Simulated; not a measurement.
# Gd2Bi2, PBE: a self-consistent calculation at fixed positions

Program: an electronic-structure code (development build), plane waves with its own PAW datasets. The cell is disordered. It was generated, and needn't be a real material.

## Input

Lengths are in Å, energies in eV and positions fractional. Keys for the starting density, mixing and convergence are left out.

```yaml
crystal:
  lattice:
    - [4.171908, -0.340985, 1.403181]
    - [-0.078317, 5.814051, 0.042328]
    - [-1.345021, 0.233799, 4.912395]
  atoms:
    - { symbol: Gd, position: [0.685325, 0.550075, 0.593267] }
    - { symbol: Gd, position: [0.832785, 0.069339, 0.300395] }
    - { symbol: Bi, position: [0.322948, 0.71728, 0.08701] }
    - { symbol: Bi, position: [0.227637, 0.142384, 0.791363] }
kpoints:
  mp_grid: { grid: [4, 3, 4], shift: [0.0, 0.5, 0.0] }
magnetization:
  spin_polarized: false
scf:
  occupations: { method: fermi_dirac }
  lower_state_search: "off"
hamiltonian:
  pseudopotentials: { kind: paw }
  xc: pbe
basis:
  ecutwfc: 420
```

## Result

- Free energy: -43445.1119 eV per cell, -10861.2780 eV per atom (its zero depends on the PAW datasets)
- Energy extrapolated to zero smearing: -43444.2681 eV per cell
- Valence electrons: 66
- k-points at the start of the run: 26
- Spin: not polarised

Electrons near each atom are the smooth valence density's integral over a sphere (radii in Å: Gd 1.40, Bi 1.40). The spheres may overlap, only waves up to 11 Å⁻¹ are summed, and the values aren't ionic charges.

| Atom | Electrons |
|---|---|
| Gd 1 | 15.88 |
| Gd 2 | 15.92 |
| Bi 3 | 12.97 |
| Bi 4 | 13.01 |

Long-wave Fourier components of the smooth valence density, as its integral over the cell times exp(-iG·r), in electrons:

| h k l | d, Å | Re | Im |
|---|---|---|---|
| 0 1 0 | 5.781 | 4.57 | 0.77 |
| 0 0 1 | 5.082 | -3.47 | -0.50 |
| 1 0 0 | 4.390 | -1.92 | 3.62 |
| 0 1 1 | 3.939 | 11.9 | -5.68 |
| 0 1 -1 | 3.706 | 0.81 | 14.8 |
| 1 -1 0 | 3.660 | 9.87 | 4.05 |
| 1 0 1 | 3.423 | 7.09 | -26.1 |
| 1 1 0 | 3.353 | 13.0 | -13.4 |
| 1 0 -1 | 3.230 | -8.65 | -15.6 |
| 1 -1 1 | 2.984 | 11.2 | 19.2 |
| 1 -1 -1 | 2.956 | -29.9 | -6.18 |
| 1 1 1 | 2.908 | 17.2 | -12.5 |
| 0 2 0 | 2.891 | 6.19 | -24.3 |
| 1 1 -1 | 2.700 | -13.2 | 18.4 |

This state isn't known to be the ground state.
